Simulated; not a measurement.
# MgSe, a composed functional: a self-consistent calculation at fixed positions

Program: an electronic-structure code (development build), plane waves with its own PAW datasets. The cell is strained, with displaced atoms. It was generated, and needn't be a real material.

## Input

Lengths are in Å, energies in eV and positions fractional. Keys for the starting density, mixing and convergence are left out.

```yaml
crystal:
  lattice:
    - [-0.023214, 2.680973, 2.624524]
    - [2.721247, -0.020294, 2.621604]
    - [2.767679, 2.724484, -0.066726]
  atoms:
    - { symbol: Mg, position: [0.031686, 0.990588, 0.995682] }
    - { symbol: Se, position: [0.573646, 0.512637, 0.466289] }
kpoints:
  mp_grid: { grid: [4, 4, 3], shift: [0, 0, 0] }
magnetization:
  spin_polarized: false
scf:
  occupations: { method: fermi_dirac }
hamiltonian:
  pseudopotentials: { kind: paw }
  xc:
    exchange: pbe
    correlation: pbe
    exx: [{ coeff: 0.342, omega: 0.649 }, { coeff: 0.081 }]
basis:
  ecutwfc: 420
```

## Result

The hybrid ran on the mesh above. Its free energy and density were then corrected to a 6×6×6 mesh, by adding the change that a PBE run showed between the two meshes.

- Free energy: -7397.6961 eV per cell, -3698.8480 eV per atom (its zero depends on the PAW datasets)
- Valence electrons: 26
- k-points at the start of the run: 26
- Spin: not polarised

Electrons near each atom are the smooth valence density's integral over a sphere (radii in Å: Mg 1.40, Se 1.40). The spheres may overlap, only waves up to 11 Å⁻¹ are summed, and the values aren't ionic charges.

| Atom | Electrons |
|---|---|
| Mg 1 | 8.96 |
| Se 2 | 15.26 |

Long-wave Fourier components of the smooth valence density, as its integral over the cell times exp(-iG·r), in electrons:

| h k l | d, Å | Re | Im |
|---|---|---|---|
| 0 0 1 | 3.187 | -3.92 | -2.23 |
| 1 0 0 | 3.119 | -3.02 | 3.64 |
| 0 1 0 | 3.115 | -4.05 | 1.33 |
| 1 1 1 | 3.083 | -3.46 | 2.84 |
| 0 1 1 | 2.755 | 17.0 | 1.94 |
| 1 0 1 | 2.712 | 16.5 | -3.68 |
| 1 1 0 | 2.655 | 15.2 | -6.07 |
| 1 1 2 | 1.941 | 13.1 | -1.37 |
| 1 0 -1 | 1.937 | 11.3 | -5.93 |
| 1 -1 0 | 1.925 | 12.3 | -4.22 |
| 0 1 -1 | 1.920 | 12.7 | -1.94 |
| 1 2 1 | 1.888 | 12.2 | -3.19 |
| 2 1 1 | 1.875 | 10.3 | -6.84 |
| 0 1 2 | 1.673 | -0.92 | -1.58 |

This state isn't known to be the ground state.
